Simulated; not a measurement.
# Se2I4, Hartree-Fock: a self-consistent calculation at fixed positions

Program: an electronic-structure code (development build), plane waves with its own PAW datasets. The cell is a known structure type with other elements put in, then strained and with its atoms displaced. It was generated, and needn't be a real material.

## Input

Lengths are in Å, energies in eV and positions fractional. Keys for the starting density, mixing and convergence are left out.

```yaml
crystal:
  lattice:
    - [4.668541, 0.001756, -0.000745]
    - [1.056708, 7.194209, 0.019829]
    - [2.137556, 0.947395, 7.312152]
  atoms:
    - { symbol: Se, position: [0.575639, 0.136816, 0.986434] }
    - { symbol: Se, position: [0.345738, 0.868575, 0.038387] }
    - { symbol: I, position: [0.468448, 0.240741, 0.637415] }
    - { symbol: I, position: [0.558559, 0.792871, 0.36] }
    - { symbol: I, position: [0.171502, 0.299049, 0.228662] }
    - { symbol: I, position: [0.863184, 0.683965, 0.799142] }
kpoints:
  mp_grid: { grid: [2, 2, 2], shift: [0, 0, 0] }
magnetization:
  spin_polarized: false
scf:
  occupations: { method: fermi_dirac }
hamiltonian:
  pseudopotentials: { kind: paw }
  xc: hf
basis:
  ecutwfc: 420
```

## Result

The hybrid ran on the mesh above. Its free energy and density were then corrected to a 4×3×3 mesh, by adding the change that a PBE run showed between the two meshes.

- Free energy: -40655.9127 eV per cell, -6775.9855 eV per atom (its zero depends on the PAW datasets)
- Valence electrons: 100
- k-points at the start of the run: 8
- Spin: not polarised

Electrons near each atom are the smooth valence density's integral over a sphere (radii in Å: Se 1.40, I 1.40). The spheres may overlap, only waves up to 11 Å⁻¹ are summed, and the values aren't ionic charges.

| Atom | Electrons |
|---|---|
| Se 1 | 14.80 |
| Se 2 | 14.81 |
| I 3 | 14.85 |
| I 4 | 14.89 |
| I 5 | 14.99 |
| I 6 | 15.15 |

Long-wave Fourier components of the smooth valence density, as its integral over the cell times exp(-iG·r), in electrons:

| h k l | d, Å | Re | Im |
|---|---|---|---|
| 0 0 1 | 7.310 | 15.9 | -2.72 |
| 0 1 0 | 7.132 | 13.5 | -0.87 |
| 0 1 1 | 5.476 | 11.3 | -3.06 |
| 0 1 -1 | 4.800 | 13.5 | 7.03 |
| 1 0 0 | 4.459 | -28.7 | -4.12 |
| 1 0 1 | 4.343 | -17.3 | -1.59 |
| 1 1 1 | 4.048 | -25.4 | 2.39 |
| 1 1 0 | 3.974 | -34.4 | 3.16 |
| 0 0 2 | 3.655 | -2.65 | -0.10 |
| 1 -1 0 | 3.614 | -6.74 | -8.29 |
| 0 2 0 | 3.566 | -40.7 | 2.64 |
| 1 -1 1 | 3.444 | 13.7 | -8.89 |
| 0 1 2 | 3.441 | -4.27 | -1.35 |
| 1 0 -1 | 3.430 | 16.0 | -5.94 |

This state isn't known to be the ground state.
